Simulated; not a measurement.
# CaSe, BLYP: a self-consistent calculation at fixed positions

Program: an electronic-structure code (development build), plane waves with its own PAW datasets. The cell is a known structure type with other elements put in, at an estimated volume. It was generated, and needn't be a real material.

## Input

Lengths are in Å, energies in eV and positions fractional. Keys for the starting density, mixing and convergence are left out.

```yaml
crystal:
  lattice:
    - [0.0, 3.081131, 3.081131]
    - [3.081131, 0.0, 3.081131]
    - [3.081131, 3.081131, 0.0]
  atoms:
    - { symbol: Ca, position: [0.0, 0.0, 0.0] }
    - { symbol: Se, position: [0.5, 0.5, 0.5] }
kpoints:
  mp_grid: { grid: [5, 5, 5], shift: [0.0, 0.0, 0.0] }
magnetization:
  spin_polarized: false
scf:
  occupations: { method: cold, width: 0.0318 }
  lower_state_search: "off"
hamiltonian:
  pseudopotentials: { kind: paw }
  xc: blyp
basis:
  ecutwfc: 420
```

## Result

- Free energy: -7307.0757 eV per cell, -3653.5379 eV per atom (its zero depends on the PAW datasets)
- Energy extrapolated to zero smearing: -7307.0757 eV per cell
- Valence electrons: 26
- k-points at the start of the run: 10
- Spin: not polarised

Electrons near each atom are the smooth valence density's integral over a sphere (radii in Å: Ca 1.40, Se 1.40). The spheres may overlap, only waves up to 11 Å⁻¹ are summed, and the values aren't ionic charges.

| Atom | Electrons |
|---|---|
| Ca 1 | 8.36 |
| Se 2 | 15.13 |

Long-wave Fourier components of the smooth valence density, as its integral over the cell times exp(-iG·r), in electrons:

| h k l | d, Å | Re | Im |
|---|---|---|---|
| 0 0 1 | 3.558 | -5.81 | 0.00 |
| 0 1 0 | 3.558 | -5.81 | 0.00 |
| 1 0 0 | 3.558 | -5.81 | 0.00 |
| 1 1 1 | 3.558 | -5.81 | 0.00 |
| 0 1 1 | 3.081 | 16.9 | 0.00 |
| 1 0 1 | 3.081 | 16.9 | 0.00 |
| 1 1 0 | 3.081 | 16.9 | 0.00 |
| 0 1 -1 | 2.179 | 12.5 | 0.00 |
| 1 0 -1 | 2.179 | 12.5 | 0.00 |
| 1 1 2 | 2.179 | 12.5 | 0.00 |
| 1 -1 0 | 2.179 | 12.5 | 0.00 |
| 1 2 1 | 2.179 | 12.5 | 0.00 |
| 2 1 1 | 2.179 | 12.5 | 0.00 |
| 1 1 -1 | 1.858 | -3.93 | 0.00 |

This state isn't known to be the ground state.
